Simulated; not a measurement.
# NaLi5Sn4, r2SCAN: a self-consistent calculation at fixed positions

Program: an electronic-structure code (development build), plane waves with its own PAW datasets. The cell is strained, with displaced atoms. It was generated, and needn't be a real material.

## Input

Lengths are in Å, energies in eV and positions fractional. Keys for the starting density, mixing and convergence are left out.

```yaml
crystal:
  lattice:
    - [4.677458, -0.004519, 0.115627]
    - [-2.342642, 4.139268, -0.027761]
    - [-2.080467, 1.459163, 10.310784]
  atoms:
    - { symbol: Na, position: [0.521057, 0.452959, 0.49847] }
    - { symbol: Li, position: [0.556703, 0.400284, 0.770338] }
    - { symbol: Li, position: [0.000239, 0.042998, 0.799097] }
    - { symbol: Sn, position: [0.736691, 0.227324, 0.282164] }
    - { symbol: Sn, position: [0.651864, 0.339305, 0.014416] }
    - { symbol: Li, position: [0.889397, 0.149214, 0.587572] }
    - { symbol: Sn, position: [0.263898, 0.746998, 0.6724] }
    - { symbol: Li, position: [0.04782, 0.974027, 0.18008] }
    - { symbol: Sn, position: [0.303201, 0.665514, 0.95921] }
    - { symbol: Li, position: [0.11722, 0.859584, 0.389159] }
kpoints:
  mp_grid: { grid: [5, 5, 2], shift: [0.5, 0.5, 0.0] }
magnetization:
  spin_polarized: false
scf:
  occupations: { method: fermi_dirac }
  lower_state_search: "off"
hamiltonian:
  pseudopotentials: { kind: paw }
  xc: r2scan
basis:
  ecutwfc: 500
```

## Result

- Free energy: -26669.8522 eV per cell, -2666.9852 eV per atom (its zero depends on the PAW datasets)
- Energy extrapolated to zero smearing: -26669.8023 eV per cell
- Valence electrons: 80
- k-points at the start of the run: 26
- Spin: not polarised

Electrons near each atom are the smooth valence density's integral over a sphere (radii in Å: Na 1.40, Li 1.40, Sn 1.40). The spheres may overlap, only waves up to 11 Å⁻¹ are summed, and the values aren't ionic charges.

| Atom | Electrons |
|---|---|
| Na 1 | 8.32 |
| Li 2 | 2.88 |
| Li 3 | 2.68 |
| Sn 4 | 12.31 |
| Sn 5 | 12.45 |
| Li 6 | 2.75 |
| Sn 7 | 12.41 |
| Li 8 | 2.64 |
| Sn 9 | 12.35 |
| Li 10 | 2.70 |

Long-wave Fourier components of the smooth valence density, as its integral over the cell times exp(-iG·r), in electrons:

| h k l | d, Å | Re | Im |
|---|---|---|---|
| 0 0 1 | 10.348 | 6.26 | 3.37 |
| 0 0 2 | 5.174 | 7.47 | -0.97 |
| 0 1 0 | 4.093 | -11.3 | -3.43 |
| 1 0 0 | 4.057 | -12.9 | -0.34 |
| 1 -1 -1 | 4.020 | -3.04 | -1.10 |
| 0 1 1 | 4.012 | -21.9 | -4.90 |
| 1 -1 0 | 3.975 | -18.8 | -5.19 |
| 1 0 -1 | 3.884 | -21.0 | 2.61 |
| 1 0 1 | 3.678 | 15.7 | -1.61 |
| 0 1 -1 | 3.628 | 12.7 | 3.37 |
| 1 -1 -2 | 3.554 | 8.59 | -5.92 |
| 0 1 2 | 3.466 | -13.2 | -0.21 |
| 1 -1 1 | 3.463 | -12.7 | 0.99 |
| 0 0 3 | 3.449 | 19.9 | 8.11 |

This state isn't known to be the ground state.
